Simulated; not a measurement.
# Ir2Mn6, r2SCAN: a self-consistent calculation at fixed positions

Program: an electronic-structure code (development build), plane waves with its own PAW datasets. The cell is a known structure type with other elements put in, at an estimated volume. It was generated, and needn't be a real material.

## Input

Lengths are in Å, energies in eV and positions fractional. Keys for the starting density, mixing and convergence are left out.

```yaml
crystal:
  lattice:
    - [4.449547, 0.0, 0.0]
    - [0.0, 4.449547, 0.0]
    - [0.0, 0.0, 4.449547]
  atoms:
    - { symbol: Ir, position: [0.0, 0.0, 0.0] }
    - { symbol: Ir, position: [0.5, 0.5, 0.5] }
    - { symbol: Mn, position: [0.25, 0.0, 0.5] }
    - { symbol: Mn, position: [0.5, 0.75, 0.0] }
    - { symbol: Mn, position: [0.75, 0.0, 0.5] }
    - { symbol: Mn, position: [0.5, 0.25, 0.0] }
    - { symbol: Mn, position: [0.0, 0.5, 0.75] }
    - { symbol: Mn, position: [0.0, 0.5, 0.25] }
kpoints:
  mp_grid: { grid: [4, 4, 4], shift: [0.0, 0.0, 0.0] }
magnetization:
  spin_polarized: false
scf:
  occupations: { method: fermi_dirac }
  lower_state_search: "off"
hamiltonian:
  pseudopotentials: { kind: paw }
  xc: r2scan
basis:
  ecutwfc: 500
```

## Result

- Free energy: -47318.3365 eV per cell, -5914.7921 eV per atom (its zero depends on the PAW datasets)
- Energy extrapolated to zero smearing: -47318.1465 eV per cell
- Valence electrons: 124
- k-points at the start of the run: 10
- Spin: not polarised

Electrons near each atom are the smooth valence density's integral over a sphere (radii in Å: Ir 1.40, Mn 1.40). The spheres may overlap, only waves up to 11 Å⁻¹ are summed, and the values aren't ionic charges.

| Atom | Electrons |
|---|---|
| Ir 1 | 16.66 |
| Ir 2 | 16.66 |
| Mn 3 | 15.49 |
| Mn 4 | 15.49 |
| Mn 5 | 15.49 |
| Mn 6 | 15.49 |
| Mn 7 | 15.49 |
| Mn 8 | 15.49 |

Long-wave Fourier components of the smooth valence density, as the integral over the cell of the density times exp(-iG·r), in electrons:

| h k l | d, Å | Re | Im |
|---|---|---|---|
| 0 1 1 | 3.146 | -0.68 | 0.00 |
| 0 1 -1 | 3.146 | -0.68 | 0.00 |
| 1 0 1 | 3.146 | -0.68 | 0.00 |
| 1 0 -1 | 3.146 | -0.68 | 0.00 |
| 1 1 0 | 3.146 | -0.68 | 0.00 |
| 1 -1 0 | 3.146 | -0.68 | 0.00 |
| 0 0 2 | 2.225 | 30.2 | 0.00 |
| 0 2 0 | 2.225 | 30.2 | 0.00 |
| 2 0 0 | 2.225 | 30.2 | 0.00 |
| 0 1 2 | 1.990 | 29.6 | 0.00 |
| 0 1 -2 | 1.990 | 29.6 | 0.00 |
| 0 2 1 | 1.990 | -29.6 | 0.00 |
| 0 2 -1 | 1.990 | -29.6 | 0.00 |
| 1 0 2 | 1.990 | -29.6 | 0.00 |

This state isn't known to be the ground state. Spin polarisation was switched off, and a magnetic state may lie much lower.
